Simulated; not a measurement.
# Pr3InO, PBE: a self-consistent calculation at fixed positions

Program: an electronic-structure code (development build), plane waves with its own PAW datasets. The cell is strained, with displaced atoms. It was generated, and needn't be a real material.

## Input

Lengths are in Å, energies in eV and positions fractional. Keys for the starting density, mixing and convergence are left out.

```yaml
crystal:
  lattice:
    - [5.010173, -0.002524, -0.030873]
    - [-0.002524, 4.978211, 0.048673]
    - [-0.030873, 0.048673, 5.092698]
  atoms:
    - { symbol: Pr, position: [0.935473, 0.461504, 0.509675] }
    - { symbol: Pr, position: [0.477666, 0.974103, 0.490145] }
    - { symbol: Pr, position: [0.524062, 0.493778, 0.967011] }
    - { symbol: In, position: [0.995371, 0.011277, 0.035995] }
    - { symbol: O, position: [0.526285, 0.464457, 0.531873] }
kpoints:
  mp_grid: { grid: [4, 4, 4], shift: [0.5, 0.0, 0.5] }
magnetization:
  spin_polarized: false
scf:
  occupations: { method: fermi_dirac }
  lower_state_search: "off"
hamiltonian:
  pseudopotentials: { kind: paw }
  xc: pbe
basis:
  ecutwfc: 420
```

## Result

- Free energy: -26970.8845 eV per cell, -5394.1769 eV per atom (its zero depends on the PAW datasets)
- Energy extrapolated to zero smearing: -26970.2900 eV per cell
- Valence electrons: 58
- k-points at the start of the run: 32
- Spin: not polarised

Electrons near each atom are the smooth valence density's integral over a sphere (radii in Å: Pr 1.40, In 1.40, O 0.95). The spheres may overlap, only waves up to 11 Å⁻¹ are summed, and the values aren't ionic charges.

| Atom | Electrons |
|---|---|
| Pr 1 | 10.69 |
| Pr 2 | 10.50 |
| Pr 3 | 10.56 |
| In 4 | 11.48 |
| O 5 | 5.75 |

Long-wave Fourier components of the smooth valence density, as its integral over the cell times exp(-iG·r), in electrons:

| h k l | d, Å | Re | Im |
|---|---|---|---|
| 0 0 1 | 5.092 | -4.47 | 0.65 |
| 1 0 0 | 5.010 | -4.58 | 5.04 |
| 0 1 0 | 4.978 | -3.82 | -3.02 |
| 0 1 1 | 3.594 | 6.50 | -4.50 |
| 1 0 -1 | 3.593 | 7.50 | 2.20 |
| 1 0 1 | 3.550 | 6.36 | -4.88 |
| 1 -1 0 | 3.533 | 6.14 | -3.28 |
| 1 1 0 | 3.530 | 8.25 | -7.07 |
| 0 1 -1 | 3.525 | 5.91 | 5.83 |
| 1 -1 -1 | 2.933 | 18.3 | 1.84 |
| 1 1 1 | 2.908 | 17.5 | 4.10 |
| 1 1 -1 | 2.894 | 17.1 | 3.27 |
| 1 -1 1 | 2.873 | 19.2 | 2.37 |
| 0 0 2 | 2.546 | 21.8 | -2.62 |

This state isn't known to be the ground state.
